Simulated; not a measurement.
# HgSe4Sn, PBE: a self-consistent calculation at fixed positions

Program: an electronic-structure code (development build), plane waves with its own PAW datasets. The cell is a crystal's, with a point defect. It was generated, and needn't be a real material.

## Input

Lengths are in Å, energies in eV and positions fractional. Keys for the starting density, mixing and convergence are left out.

```yaml
crystal:
  lattice:
    - [-0.151168, 5.8852, 0.049124]
    - [5.826252, -0.151168, 0.037404]
    - [2.800128, 2.817879, -5.77133]
  atoms:
    - { symbol: Hg, position: [0.49434, 0.507114, 0.007249] }
    - { symbol: Se, position: [0.876439, 0.286272, 0.804603] }
    - { symbol: Se, position: [0.669498, 0.640091, 0.257813] }
    - { symbol: Se, position: [0.35702, 0.912507, 0.795905] }
    - { symbol: Se, position: [0.083933, 0.113629, 0.231945] }
    - { symbol: Sn, position: [0.721943, 0.24678, 0.508033] }
kpoints:
  mp_grid: { grid: [4, 4, 3], shift: [0.5, 0.5, 0.0] }
magnetization:
  spin_polarized: false
scf:
  occupations: { method: fermi_dirac }
  lower_state_search: "off"
hamiltonian:
  pseudopotentials: { kind: paw }
  xc: pbe
basis:
  ecutwfc: 420
```

## Result

- Free energy: -41713.2571 eV per cell, -6952.2095 eV per atom (its zero depends on the PAW datasets)
- Energy extrapolated to zero smearing: -41713.1361 eV per cell
- Valence electrons: 98
- k-points at the start of the run: 24
- Spin: not polarised

Electrons near each atom are the smooth valence density's integral over a sphere (radii in Å: Hg 1.40, Se 1.40, Sn 1.40). The spheres may overlap, only waves up to 11 Å⁻¹ are summed, and the values aren't ionic charges.

| Atom | Electrons |
|---|---|
| Hg 1 | 18.55 |
| Se 2 | 14.77 |
| Se 3 | 14.94 |
| Se 4 | 14.98 |
| Se 5 | 14.78 |
| Sn 6 | 12.40 |

Long-wave Fourier components of the smooth valence density, as its integral over the cell times exp(-iG·r), in electrons:

| h k l | d, Å | Re | Im |
|---|---|---|---|
| 0 0 1 | 5.814 | 15.4 | -1.49 |
| 1 0 0 | 5.283 | -12.3 | 14.5 |
| 0 1 0 | 5.233 | -6.25 | -15.1 |
| 1 0 1 | 5.210 | -6.40 | -16.2 |
| 0 1 1 | 5.176 | -5.02 | 15.4 |
| 1 -1 0 | 4.247 | 7.68 | 2.19 |
| 1 1 1 | 4.033 | 6.19 | -4.97 |
| 1 -1 -1 | 3.434 | 18.8 | 47.8 |
| 1 -1 1 | 3.425 | 14.8 | -40.2 |
| 1 1 0 | 3.347 | 26.3 | -41.6 |
| 1 1 2 | 3.281 | 30.1 | 39.6 |
| 1 0 -1 | 3.262 | -14.5 | -6.95 |
| 0 1 -1 | 3.246 | -16.7 | -0.49 |
| 1 0 2 | 3.210 | -20.6 | 4.66 |

This state isn't known to be the ground state.
